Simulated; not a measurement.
# Sn2, r2SCAN: a self-consistent calculation at fixed positions

Program: an electronic-structure code (development build), plane waves with its own PAW datasets. The cell is a known structure type with other elements put in, at an estimated volume. It was generated, and needn't be a real material.

## Input

Lengths are in Å, energies in eV and positions fractional. Keys for the starting density, mixing and convergence are left out.

```yaml
crystal:
  lattice:
    - [1.997865, 3.460401, 0.0]
    - [-1.997865, 3.460401, 0.0]
    - [-1.997865, 1.153464, 3.7048]
  atoms:
    - { symbol: Sn, position: [0.22754, 0.54492, 0.68262] }
    - { symbol: Sn, position: [0.77246, 0.45508, 0.31738] }
kpoints:
  mp_grid: { grid: [5, 6, 5], shift: [0.5, 0.0, 0.0] }
magnetization:
  spin_polarized: false
scf:
  occupations: { method: fermi_dirac }
  lower_state_search: "off"
hamiltonian:
  pseudopotentials: { kind: paw }
  xc: r2scan
basis:
  ecutwfc: 500
```

## Result

- Free energy: -12076.2306 eV per cell, -6038.1153 eV per atom (its zero depends on the PAW datasets)
- Energy extrapolated to zero smearing: -12076.2092 eV per cell
- Valence electrons: 28
- k-points at the start of the run: 76
- Spin: not polarised

Electrons near each atom are the smooth valence density's integral over a sphere (radii in Å: Sn 1.40). The spheres may overlap, only waves up to 11 Å⁻¹ are summed, and the values aren't ionic charges.

| Atom | Electrons |
|---|---|
| Sn 1 | 12.41 |
| Sn 2 | 12.41 |

Long-wave Fourier components of the smooth valence density, as its integral over the cell times exp(-iG·r), in electrons:

| h k l | d, Å | Re | Im |
|---|---|---|---|
| 0 0 1 | 3.705 | -7.86 | 0.00 |
| 0 1 1 | 3.304 | 2.49 | 0.00 |
| 1 1 0 | 3.304 | 2.48 | 0.00 |
| 1 0 0 | 3.304 | 2.49 | 0.00 |
| 1 0 -1 | 2.938 | -15.3 | 0.00 |
| 1 1 1 | 2.938 | -15.4 | 0.00 |
| 0 1 0 | 2.938 | -15.4 | 0.00 |
| 0 1 2 | 2.167 | 9.73 | 0.00 |
| 1 1 -1 | 2.167 | 9.73 | 0.00 |
| 1 0 1 | 2.167 | 9.74 | 0.00 |
| 1 2 1 | 1.998 | 10.4 | 0.00 |
| 1 -1 -1 | 1.998 | 10.3 | 0.00 |
| 2 1 0 | 1.998 | 10.4 | 0.00 |
| 1 0 -2 | 1.870 | 6.20 | 0.00 |

This state isn't known to be the ground state.
